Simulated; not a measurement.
# KYbS2, a composed functional: a self-consistent calculation at fixed positions

Program: an electronic-structure code (development build), plane waves with its own PAW datasets. The cell is a known structure type with other elements put in, at an estimated volume. It was generated, and needn't be a real material.

## Input

Lengths are in Å, energies in eV and positions fractional. Keys for the starting density, mixing and convergence are left out.

```yaml
crystal:
  lattice:
    - [4.043417, 0.0, 0.0]
    - [-2.021709, 3.501703, 0.0]
    - [-2.021709, 1.167234, 7.35381]
  atoms:
    - { symbol: K, position: [0.0, 0.0, 0.0], spin: 0.0 }
    - { symbol: Yb, position: [0.5, 0.5, 0.5], spin: 1.0 }
    - { symbol: S, position: [0.2343, 0.7657, 0.7029], spin: 0.0 }
    - { symbol: S, position: [0.7657, 0.2343, 0.2971], spin: 0.0 }
kpoints:
  mp_grid: { grid: [5, 5, 3], shift: [0, 0, 0] }
magnetization:
  spin_polarized: true
scf:
  occupations: { method: fermi_dirac }
hamiltonian:
  pseudopotentials: { kind: paw }
  xc:
    exchange: pbe
    correlation: pbe
    exx: { coeff: 0.287, omega: 0.331 }
basis:
  ecutwfc: 420
```

## Result

- Free energy: -17145.1717 eV per cell, -4286.2929 eV per atom (its zero depends on the PAW datasets)
- Energy extrapolated to zero smearing: -17145.1717 eV per cell
- Valence electrons: 45
- k-points at the start of the run: 24
- Spin: collinear
- Total spin moment of the cell: about 1.0 μB

Electrons near each atom are the smooth valence density's integral over a sphere (radii in Å: K 1.40, Yb 1.40, S 1.32). The spheres may overlap, only waves up to 11 Å⁻¹ are summed, and the values aren't ionic charges. The spin moments are the program's own, from other spheres that don't overlap.

| Atom | Electrons | Spin moment, μB |
|---|---|---|
| K 1 | 7.86 | 0.00 |
| Yb 2 | 21.73 | 0.98 |
| S 3 | 5.40 | 0.01 |
| S 4 | 5.40 | 0.01 |

Long-wave Fourier components of the smooth valence density, as its integral over the cell times exp(-iG·r), in electrons:

| h k l | d, Å | Re | Im |
|---|---|---|---|
| 0 0 1 | 7.354 | -17.2 | 0.00 |
| 0 0 2 | 3.677 | 17.9 | 0.00 |
| 0 1 0 | 3.458 | -11.1 | 0.00 |
| 1 0 0 | 3.458 | -11.1 | 0.00 |
| 1 -1 -1 | 3.458 | -11.1 | 0.00 |
| 1 0 -1 | 3.338 | 16.4 | 0.00 |
| 1 -1 0 | 3.338 | 16.4 | 0.00 |
| 0 1 1 | 3.338 | 16.4 | 0.00 |
| 0 1 -1 | 2.956 | 25.9 | 0.00 |
| 1 0 1 | 2.956 | 25.9 | 0.00 |
| 1 -1 -2 | 2.956 | 25.9 | 0.00 |
| 0 1 2 | 2.743 | -8.54 | 0.00 |
| 1 0 -2 | 2.743 | -8.54 | 0.00 |
| 1 -1 1 | 2.743 | -8.54 | 0.00 |

This state isn't known to be the ground state.
